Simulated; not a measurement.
# Na4S4C4N4, r2SCAN: a self-consistent calculation at fixed positions

Program: an electronic-structure code (development build), plane waves with its own PAW datasets. The cell is disordered. It was generated, and needn't be a real material.

## Input

Lengths are in Å, energies in eV and positions fractional. Keys for the starting density, mixing and convergence are left out.

```yaml
crystal:
  lattice:
    - [7.738405, -0.174994, 0.581406]
    - [-0.201126, 7.069269, 2.061692]
    - [0.687105, -0.534167, 6.356894]
  atoms:
    - { symbol: Na, position: [0.038241, 0.316874, 0.860463] }
    - { symbol: Na, position: [0.948734, 0.858487, 0.20228] }
    - { symbol: Na, position: [0.19225, 0.796794, 0.641724] }
    - { symbol: Na, position: [0.722264, 0.675735, 0.756603] }
    - { symbol: S, position: [0.474514, 0.304852, 0.945546] }
    - { symbol: S, position: [0.531112, 0.047715, 0.637071] }
    - { symbol: S, position: [0.696122, 0.23091, 0.23392] }
    - { symbol: S, position: [0.236711, 0.564513, 0.111908] }
    - { symbol: C, position: [0.447632, 0.806462, 0.231765] }
    - { symbol: C, position: [0.928084, 0.447326, 0.301275] }
    - { symbol: C, position: [0.903966, 0.053076, 0.620354] }
    - { symbol: C, position: [0.744492, 0.31301, 0.622217] }
    - { symbol: "N", position: [0.387947, 0.436421, 0.594616] }
    - { symbol: "N", position: [0.319191, 0.995525, 0.98797] }
    - { symbol: "N", position: [0.135336, 0.256339, 0.405257] }
    - { symbol: "N", position: [0.534297, 0.519105, 0.198668] }
kpoints:
  mp_grid: { grid: [3, 3, 3], shift: [0.5, 0.0, 0.0] }
magnetization:
  spin_polarized: false
scf:
  occupations: { method: fermi_dirac }
  lower_state_search: "off"
hamiltonian:
  pseudopotentials: { kind: paw }
  xc: r2scan
basis:
  ecutwfc: 500
```

## Result

- Free energy: -12083.1979 eV per cell, -755.1999 eV per atom (its zero depends on the PAW datasets)
- Energy extrapolated to zero smearing: -12083.0022 eV per cell
- Valence electrons: 96
- k-points at the start of the run: 14
- Spin: not polarised

Electrons near each atom are the smooth valence density's integral over a sphere (radii in Å: Na 1.40, S 1.32, C 1.06, N 1.02). The spheres may overlap, only waves up to 11 Å⁻¹ are summed, and the values aren't ionic charges.

| Atom | Electrons |
|---|---|
| Na 1 | 8.12 |
| Na 2 | 8.09 |
| Na 3 | 8.11 |
| Na 4 | 8.11 |
| S 5 | 4.79 |
| S 6 | 4.86 |
| S 7 | 4.90 |
| S 8 | 4.88 |
| C 9 | 2.88 |
| C 10 | 2.99 |
| C 11 | 3.00 |
| C 12 | 2.97 |
| N 13 | 4.13 |
| N 14 | 4.20 |
| N 15 | 4.14 |
| N 16 | 4.16 |

Long-wave Fourier components of the smooth valence density, as the integral over the cell of the density times exp(-iG·r), in electrons:

| h k l | d, Å | Re | Im |
|---|---|---|---|
| 1 0 0 | 7.615 | 1.31 | -2.94 |
| 0 1 0 | 7.210 | -4.97 | -3.67 |
| 0 0 1 | 6.177 | 1.04 | 4.14 |
| 1 -1 0 | 5.417 | 0.93 | -1.26 |
| 1 0 1 | 5.323 | -1.53 | -4.38 |
| 0 1 1 | 5.247 | -1.80 | 1.18 |
| 1 1 0 | 5.072 | 6.58 | -0.54 |
| 1 1 1 | 4.574 | 1.98 | -9.23 |
| 1 0 -1 | 4.401 | -1.90 | -0.55 |
| 0 1 -1 | 4.281 | -3.82 | -1.24 |
| 1 -1 -1 | 4.105 | 1.75 | -0.43 |
| 1 -1 1 | 4.041 | 2.92 | -2.91 |
| 2 0 0 | 3.807 | 3.25 | -1.83 |
| 0 2 0 | 3.605 | -10.2 | 13.2 |

This state isn't known to be the ground state.
